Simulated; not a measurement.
# Ti4P4, a composed functional: a self-consistent calculation at fixed positions

Program: an electronic-structure code (development build), plane waves with its own PAW datasets. The cell is a known structure type with other elements put in, at an estimated volume. It was generated, and needn't be a real material.

## Input

Lengths are in Å, energies in eV and positions fractional. Keys for the starting density, mixing and convergence are left out.

```yaml
crystal:
  lattice:
    - [5.85093834, 0.0, 0.0]
    - [0.0, 5.30440402, 0.0]
    - [0.0, 0.0, 3.42863525]
  atoms:
    - { symbol: Ti, position: [0.2, 0.005, 0.25] }
    - { symbol: Ti, position: [0.8, 0.995, 0.75] }
    - { symbol: Ti, position: [0.7, 0.495, 0.75] }
    - { symbol: Ti, position: [0.3, 0.505, 0.25] }
    - { symbol: P, position: [0.57, 0.19, 0.25] }
    - { symbol: P, position: [0.43, 0.81, 0.75] }
    - { symbol: P, position: [0.07, 0.31, 0.75] }
    - { symbol: P, position: [0.93, 0.69, 0.25] }
kpoints:
  mp_grid: { grid: [3, 4, 5], shift: [0.0, 0.5, 0.5] }
magnetization:
  spin_polarized: false
scf:
  occupations: { method: fermi_dirac, width: 0.0142 }
  lower_state_search: "off"
hamiltonian:
  pseudopotentials: { kind: paw }
  xc:
    exchange: { pbe: { weight: 1.0, kappa: 1.203, mu: 0.263 } }
    correlation: { pbe: { weight: 1.0, beta: 0.0339 } }
basis:
  ecutwfc: 420
```

## Result

- Free energy: -13176.7883 eV per cell, -1647.0985 eV per atom (its zero depends on the PAW datasets)
- Energy extrapolated to zero smearing: -13176.7852 eV per cell
- Valence electrons: 68
- k-points at the start of the run: 12
- Spin: not polarised

Electrons near each atom are the smooth valence density's integral over a sphere (radii in Å: Ti 1.40, P 1.39). The spheres may overlap, only waves up to 11 Å⁻¹ are summed, and the values aren't ionic charges.

| Atom | Electrons |
|---|---|
| Ti 1 | 11.63 |
| Ti 2 | 11.63 |
| Ti 3 | 11.63 |
| Ti 4 | 11.63 |
| P 5 | 5.19 |
| P 6 | 5.19 |
| P 7 | 5.19 |
| P 8 | 5.19 |

Long-wave Fourier components of the smooth valence density, as the integral over the cell of the density times exp(-iG·r), in electrons:

| h k l | d, Å | Re | Im |
|---|---|---|---|
| 1 1 0 | 3.930 | 7.20 | 0.00 |
| 1 -1 0 | 3.930 | 7.20 | 0.00 |
| 1 0 1 | 2.958 | -24.8 | 0.00 |
| 1 0 -1 | 2.958 | 24.8 | 0.00 |
| 2 0 0 | 2.925 | -19.0 | 0.00 |
| 0 2 0 | 2.652 | 22.0 | 0.00 |
| 1 1 1 | 2.584 | 4.11 | 0.00 |
| 1 1 -1 | 2.584 | -4.11 | 0.00 |
| 1 -1 1 | 2.584 | -4.11 | 0.00 |
| 1 -1 -1 | 2.584 | 4.11 | 0.00 |
| 2 1 0 | 2.562 | -4.01 | 0.00 |
| 2 -1 0 | 2.562 | 4.01 | 0.00 |
| 1 2 0 | 2.416 | -0.21 | 0.00 |
| 1 -2 0 | 2.416 | 0.21 | 0.00 |

This state isn't known to be the ground state.
